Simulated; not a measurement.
# Li2AgPb, r2SCAN: a self-consistent calculation at fixed positions

Program: an electronic-structure code (development build), plane waves with its own PAW datasets. The cell is a crystal's, with a point defect. It was generated, and needn't be a real material.

## Input

Lengths are in Å, energies in eV and positions fractional. Keys for the starting density, mixing and convergence are left out.

```yaml
crystal:
  lattice:
    - [0.043165, 3.333012, 3.326634]
    - [3.234675, 0.00482, 3.364979]
    - [3.154948, 3.291629, 0.084547]
  atoms:
    - { symbol: Li, position: [0.798175, 0.68854, 0.734613] }
    - { symbol: Ag, position: [0.22992, 0.275271, 0.265538] }
    - { symbol: Pb, position: [0.937123, 0.98293, 0.07906] }
    - { symbol: Li, position: [0.484094, 0.519899, 0.456898] }
kpoints:
  mp_grid: { grid: [5, 5, 5], shift: [0.5, 0.0, 0.5] }
magnetization:
  spin_polarized: false
scf:
  occupations: { method: fermi_dirac }
  lower_state_search: "off"
hamiltonian:
  pseudopotentials: { kind: paw }
  xc: r2scan
basis:
  ecutwfc: 500
```

## Result

- Free energy: -19935.7061 eV per cell, -4983.9265 eV per atom (its zero depends on the PAW datasets)
- Energy extrapolated to zero smearing: -19935.6889 eV per cell
- Valence electrons: 39
- k-points at the start of the run: 63
- Spin: not polarised

Electrons near each atom are the smooth valence density's integral over a sphere (radii in Å: Li 1.40, Ag 1.40, Pb 1.40). The spheres may overlap, only waves up to 11 Å⁻¹ are summed, and the values aren't ionic charges.

| Atom | Electrons |
|---|---|
| Li 1 | 2.86 |
| Ag 2 | 18.21 |
| Pb 3 | 12.25 |
| Li 4 | 2.71 |

Long-wave Fourier components of the smooth valence density, as the integral over the cell of the density times exp(-iG·r), in electrons:

| h k l | d, Å | Re | Im |
|---|---|---|---|
| 1 1 1 | 3.815 | 9.59 | 12.0 |
| 0 1 0 | 3.810 | 4.05 | -11.2 |
| 1 0 0 | 3.747 | 8.87 | -9.07 |
| 0 0 1 | 3.685 | 4.37 | -17.1 |
| 1 0 1 | 3.309 | -5.35 | -0.12 |
| 1 1 0 | 3.301 | -6.24 | 4.20 |
| 0 1 1 | 3.171 | -5.16 | -0.29 |
| 2 1 1 | 2.354 | 18.3 | 2.43 |
| 1 2 1 | 2.332 | 17.9 | -1.22 |
| 0 1 -1 | 2.321 | 17.4 | 2.24 |
| 1 -1 0 | 2.303 | 17.3 | 3.63 |
| 1 1 2 | 2.276 | 17.0 | -3.47 |
| 1 0 -1 | 2.245 | 15.6 | 5.24 |
| 2 2 1 | 2.011 | 0.51 | -5.07 |

This state isn't known to be the ground state.
